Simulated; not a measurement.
# F6FeNb, PBE +U: a self-consistent calculation at fixed positions

Program: an electronic-structure code (development build), plane waves with its own PAW datasets. The cell is strained, with displaced atoms. It was generated, and needn't be a real material.

## Input

Lengths are in Å, energies in eV and positions fractional. Keys for the starting density, mixing and convergence are left out.

```yaml
crystal:
  lattice:
    - [5.48077, 0.07697, -0.035439]
    - [-2.673727, 4.856205, -0.022143]
    - [-2.748835, 1.553243, 4.669517]
  atoms:
    - { symbol: F, position: [0.330051, 0.249331, 0.246167] }
    - { symbol: F, position: [0.739522, 0.834977, 0.253875] }
    - { symbol: F, position: [0.175304, 0.638657, 0.284494] }
    - { symbol: F, position: [0.63221, 0.728346, 0.732608] }
    - { symbol: F, position: [0.285735, 0.183585, 0.752363] }
    - { symbol: F, position: [0.827608, 0.355074, 0.745023] }
    - { symbol: Fe, position: [0.996595, 0.995424, 0.00031], spin: 4.0 }
    - { symbol: Nb, position: [0.489933, 0.507364, 0.488091], spin: -1.0 }
kpoints:
  mp_grid: { grid: [4, 4, 4], shift: [0.5, 0.0, 0.0] }
magnetization:
  spin_polarized: true
scf:
  occupations: { method: fermi_dirac }
hamiltonian:
  pseudopotentials: { kind: paw }
  xc: pbe
  hubbard:
    projectors: all-electron-ortho-atomic
    sites:
      - { species: Fe, l: d, u_eff: 4.03 }
      - { species: Nb, l: d, u_eff: 1.96 }
basis:
  ecutwfc: 420
```

## Result

- Free energy: -13884.3678 eV per cell, -1735.5460 eV per atom (its zero depends on the PAW datasets)
- Energy extrapolated to zero smearing: -13884.3666 eV per cell
- Valence electrons: 71
- k-points at the start of the run: 32
- Spin: collinear
- Total spin moment of the cell: about 3.0 μB

Electrons near each atom are the smooth valence density's integral over a sphere (radii in Å: F 0.96, Fe 1.40, Nb 1.40). The spheres may overlap, only waves up to 11 Å⁻¹ are summed, and the values aren't ionic charges. The spin moments are the program's own, from other spheres that don't overlap.

| Atom | Electrons | Spin moment, μB |
|---|---|---|
| F 1 | 6.74 | 0.01 |
| F 2 | 6.74 | 0.00 |
| F 3 | 6.81 | 0.02 |
| F 4 | 6.77 | -0.01 |
| F 5 | 6.75 | -0.01 |
| F 6 | 6.74 | 0.03 |
| Fe 7 | 14.98 | 3.45 |
| Nb 8 | 12.11 | -0.39 |

Long-wave Fourier components of the smooth valence density, as its integral over the cell times exp(-iG·r), in electrons:

| h k l | d, Å | Re | Im |
|---|---|---|---|
| 0 0 1 | 4.664 | 1.92 | -0.56 |
| 0 1 0 | 4.642 | 1.13 | 0.17 |
| 1 0 0 | 4.545 | 0.76 | -1.06 |
| 1 -1 -1 | 4.481 | 1.94 | -0.48 |
| 1 0 -1 | 4.016 | 29.3 | 2.29 |
| 0 1 1 | 3.979 | 30.1 | -2.76 |
| 1 -1 0 | 3.910 | 29.3 | 1.45 |
| 0 1 -1 | 2.868 | 11.0 | -0.85 |
| 1 1 0 | 2.837 | 3.44 | 0.53 |
| 1 -1 -2 | 2.816 | 9.41 | 2.03 |
| 1 0 1 | 2.809 | 9.44 | -0.46 |
| 1 -2 -1 | 2.769 | 4.52 | 0.91 |
| 2 -1 -1 | 2.739 | 4.14 | 1.31 |
| 1 1 -1 | 2.447 | -13.1 | -0.46 |

This state isn't known to be the ground state.
